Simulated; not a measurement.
# Pt2SbCuCl6, r2SCAN: a self-consistent calculation at fixed positions

Program: an electronic-structure code (development build), plane waves with its own PAW datasets. The cell is a known structure type with other elements put in, at an estimated volume. It was generated, and needn't be a real material.

## Input

Lengths are in Å, energies in eV and positions fractional. Keys for the starting density, mixing and convergence are left out.

```yaml
crystal:
  lattice:
    - [0.0, 4.812839, 4.812839]
    - [4.812839, 0.0, 4.812839]
    - [4.812839, 4.812839, 0.0]
  atoms:
    - { symbol: Pt, position: [0.25, 0.25, 0.25] }
    - { symbol: Pt, position: [0.75, 0.75, 0.75] }
    - { symbol: Sb, position: [0.0, 0.0, 0.0] }
    - { symbol: Cu, position: [0.5, 0.5, 0.5] }
    - { symbol: Cl, position: [0.75373, 0.24627, 0.24627] }
    - { symbol: Cl, position: [0.24627, 0.75373, 0.24627] }
    - { symbol: Cl, position: [0.24627, 0.75373, 0.75373] }
    - { symbol: Cl, position: [0.75373, 0.24627, 0.75373] }
    - { symbol: Cl, position: [0.24627, 0.24627, 0.75373] }
    - { symbol: Cl, position: [0.75373, 0.75373, 0.24627] }
kpoints:
  mp_grid: { grid: [3, 3, 3], shift: [0.0, 0.0, 0.0] }
magnetization:
  spin_polarized: false
scf:
  occupations: { method: fermi_dirac, width: 0.029 }
  lower_state_search: "off"
hamiltonian:
  pseudopotentials: { kind: paw }
  xc: r2scan
basis:
  ecutwfc: 500
```

## Result

- Free energy: -44701.5323 eV per cell, -4470.1532 eV per atom (its zero depends on the PAW datasets)
- Energy extrapolated to zero smearing: -44701.4914 eV per cell
- Valence electrons: 112
- k-points at the start of the run: 4
- Spin: not polarised

Electrons near each atom are the smooth valence density's integral over a sphere (radii in Å: Pt 1.40, Sb 1.40, Cu 1.40, Cl 1.28). The spheres may overlap, only waves up to 11 Å⁻¹ are summed, and the values aren't ionic charges.

| Atom | Electrons |
|---|---|
| Pt 1 | 16.52 |
| Pt 2 | 16.52 |
| Sb 3 | 13.32 |
| Cu 4 | 18.37 |
| Cl 5 | 6.29 |
| Cl 6 | 6.29 |
| Cl 7 | 6.29 |
| Cl 8 | 6.29 |
| Cl 9 | 6.29 |
| Cl 10 | 6.29 |

Long-wave Fourier components of the smooth valence density, as its integral over the cell times exp(-iG·r), in electrons:

| h k l | d, Å | Re | Im |
|---|---|---|---|
| 0 0 1 | 5.557 | -4.22 | 0.00 |
| 0 1 0 | 5.557 | -4.22 | 0.00 |
| 1 0 0 | 5.557 | -4.22 | 0.00 |
| 1 1 1 | 5.557 | -4.22 | 0.00 |
| 0 1 1 | 4.813 | 9.72 | 0.00 |
| 1 0 1 | 4.813 | 9.72 | 0.00 |
| 1 1 0 | 4.813 | 9.72 | 0.00 |
| 0 1 -1 | 3.403 | 40.8 | 0.00 |
| 1 0 -1 | 3.403 | 40.8 | 0.00 |
| 1 1 2 | 3.403 | 40.8 | 0.00 |
| 1 2 1 | 3.403 | 40.8 | 0.00 |
| 1 -1 0 | 3.403 | 40.8 | 0.00 |
| 2 1 1 | 3.403 | 40.8 | 0.00 |
| 0 1 2 | 2.902 | -5.99 | 0.00 |

This state isn't known to be the ground state.
